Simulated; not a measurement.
# BiTbAu, PBE: a self-consistent calculation at fixed positions

Program: an electronic-structure code (development build), plane waves with its own PAW datasets. The cell is a known structure type with other elements put in, then strained and with its atoms displaced. It was generated, and needn't be a real material.

## Input

Lengths are in Å, energies in eV and positions fractional. Keys for the starting density, mixing and convergence are left out.

```yaml
crystal:
  lattice:
    - [-0.000168, 3.362525, 3.34893]
    - [3.357951, 0.024059, 3.324703]
    - [3.399492, 3.379839, -0.017482]
  atoms:
    - { symbol: Bi, position: [0.987988, 0.964403, 0.029103] }
    - { symbol: Tb, position: [0.487496, 0.468095, 0.546356] }
    - { symbol: Au, position: [0.196392, 0.258593, 0.318205] }
kpoints:
  mp_grid: { grid: [5, 5, 5], shift: [0.0, 0.0, 0.0] }
magnetization:
  spin_polarized: true
scf:
  occupations: { method: methfessel_paxton, width: 0.1349 }
hamiltonian:
  pseudopotentials: { kind: paw }
  xc: pbe
basis:
  ecutwfc: 420
```

## Result

- Free energy: -35491.2075 eV per cell, -11830.4025 eV per atom (its zero depends on the PAW datasets)
- Energy extrapolated to zero smearing: -35491.2081 eV per cell
- Valence electrons: 53
- k-points at the start of the run: 63
- Spin: collinear
- Total spin moment of the cell: about 5.7 μB

Electrons near each atom are the smooth valence density's integral over a sphere (radii in Å: Bi 1.40, Tb 1.40, Au 1.40). The spheres may overlap, only waves up to 11 Å⁻¹ are summed, and the values aren't ionic charges. The spin moments are the program's own, from other spheres that don't overlap.

| Atom | Electrons | Spin moment, μB |
|---|---|---|
| Bi 1 | 13.00 | -0.02 |
| Tb 2 | 16.86 | 5.66 |
| Au 3 | 18.09 | -0.01 |

Long-wave Fourier components of the smooth valence density, as its integral over the cell times exp(-iG·r), in electrons:

| h k l | d, Å | Re | Im |
|---|---|---|---|
| 0 0 1 | 3.910 | -9.16 | -10.7 |
| 1 0 0 | 3.884 | 0.99 | -13.6 |
| 1 1 1 | 3.883 | -1.72 | 15.3 |
| 0 1 0 | 3.846 | -4.43 | -14.5 |
| 0 1 1 | 3.378 | 9.99 | 5.20 |
| 1 0 1 | 3.359 | 8.24 | -2.42 |
| 1 1 0 | 3.345 | 8.13 | 2.45 |
| 1 1 2 | 2.397 | 22.6 | -8.23 |
| 1 0 -1 | 2.392 | 21.1 | 11.3 |
| 2 1 1 | 2.373 | 23.9 | 3.44 |
| 0 1 -1 | 2.368 | 22.0 | 10.0 |
| 1 -1 0 | 2.368 | 23.4 | 1.47 |
| 1 2 1 | 2.362 | 23.4 | 1.86 |
| 0 1 2 | 2.048 | 2.89 | 6.68 |

This state isn't known to be the ground state. An open f shell has many self-consistent states, and a run often ends in a higher one.
